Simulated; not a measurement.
# O8Ag2I2, a composed functional: a self-consistent calculation at fixed positions

Program: an electronic-structure code (development build), plane waves with its own PAW datasets. The cell matches entry 1509390 of the Crystallography Open Database, at 0.986 times its volume per atom.

## Input

Lengths are in Å, energies in eV and positions fractional. Keys for the starting density, mixing and convergence are left out.

```yaml
crystal:
  lattice:
    - [-2.67666987, 2.67666987, 5.98978903]
    - [2.67666987, -2.67666987, 5.98978903]
    - [2.67666987, 2.67666987, -5.98978903]
  atoms:
    - { symbol: O, position: [0.18, 0.25, 0.33] }
    - { symbol: O, position: [0.75, 0.92, 0.07] }
    - { symbol: O, position: [0.42, 0.85, 0.17] }
    - { symbol: O, position: [0.35, 0.68, 0.43] }
    - { symbol: O, position: [0.82, 0.75, 0.67] }
    - { symbol: O, position: [0.25, 0.08, 0.93] }
    - { symbol: O, position: [0.58, 0.15, 0.83] }
    - { symbol: O, position: [0.65, 0.32, 0.57] }
    - { symbol: Ag, position: [0.125, 0.375, 0.75] }
    - { symbol: Ag, position: [0.875, 0.625, 0.25] }
    - { symbol: I, position: [0.375, 0.125, 0.25] }
    - { symbol: I, position: [0.625, 0.875, 0.75] }
kpoints:
  mp_grid: { grid: [4, 4, 5], shift: [0.5, 0.5, 0.5] }
magnetization:
  spin_polarized: false
scf:
  occupations: { method: methfessel_paxton, width: 0.1991 }
hamiltonian:
  pseudopotentials: { kind: paw }
  xc: { exchange: { slater: 0.89, rpw86: 0.11 }, correlation: vwn5 }
basis:
  ecutwfc: 420
```

## Result

- Free energy: -34170.0857 eV per cell, -2847.5071 eV per atom (its zero depends on the PAW datasets)
- Energy extrapolated to zero smearing: -34170.0857 eV per cell
- Valence electrons: 120
- k-points at the start of the run: 40
- Spin: not polarised

Electrons near each atom are the smooth valence density's integral over a sphere (radii in Å: O 0.95, Ag 1.40, I 1.40). The spheres may overlap, only waves up to 11 Å⁻¹ are summed, and the values aren't ionic charges.

| Atom | Electrons |
|---|---|
| O 1 | 6.13 |
| O 2 | 6.13 |
| O 3 | 6.13 |
| O 4 | 6.13 |
| O 5 | 6.13 |
| O 6 | 6.13 |
| O 7 | 6.13 |
| O 8 | 6.13 |
| Ag 9 | 17.68 |
| Ag 10 | 17.68 |
| I 11 | 20.68 |
| I 12 | 20.68 |

Long-wave Fourier components of the smooth valence density, as its integral over the cell times exp(-iG·r), in electrons:

| h k l | d, Å | Re | Im |
|---|---|---|---|
| 1 0 -1 | 4.888 | 7.26 | 0.00 |
| 0 1 0 | 4.888 | 7.26 | 0.00 |
| 0 1 -1 | 4.888 | 7.26 | 0.00 |
| 1 0 0 | 4.888 | -7.26 | 0.00 |
| 1 2 -2 | 3.201 | 3.53 | 0.00 |
| 1 2 -1 | 3.201 | -3.53 | 0.00 |
| 2 1 -2 | 3.201 | -3.53 | 0.00 |
| 2 1 -1 | 3.201 | -3.53 | 0.00 |
| 1 1 -2 | 3.200 | 51.9 | 0.00 |
| 2 0 -1 | 3.200 | -51.9 | 0.00 |
| 0 2 -1 | 3.200 | 51.9 | 0.00 |
| 1 1 0 | 3.200 | -51.9 | 0.00 |
| 2 2 -2 | 2.995 | -33.8 | 0.00 |
| 1 -1 1 | 2.677 | -28.7 | 0.00 |

This state isn't known to be the ground state.
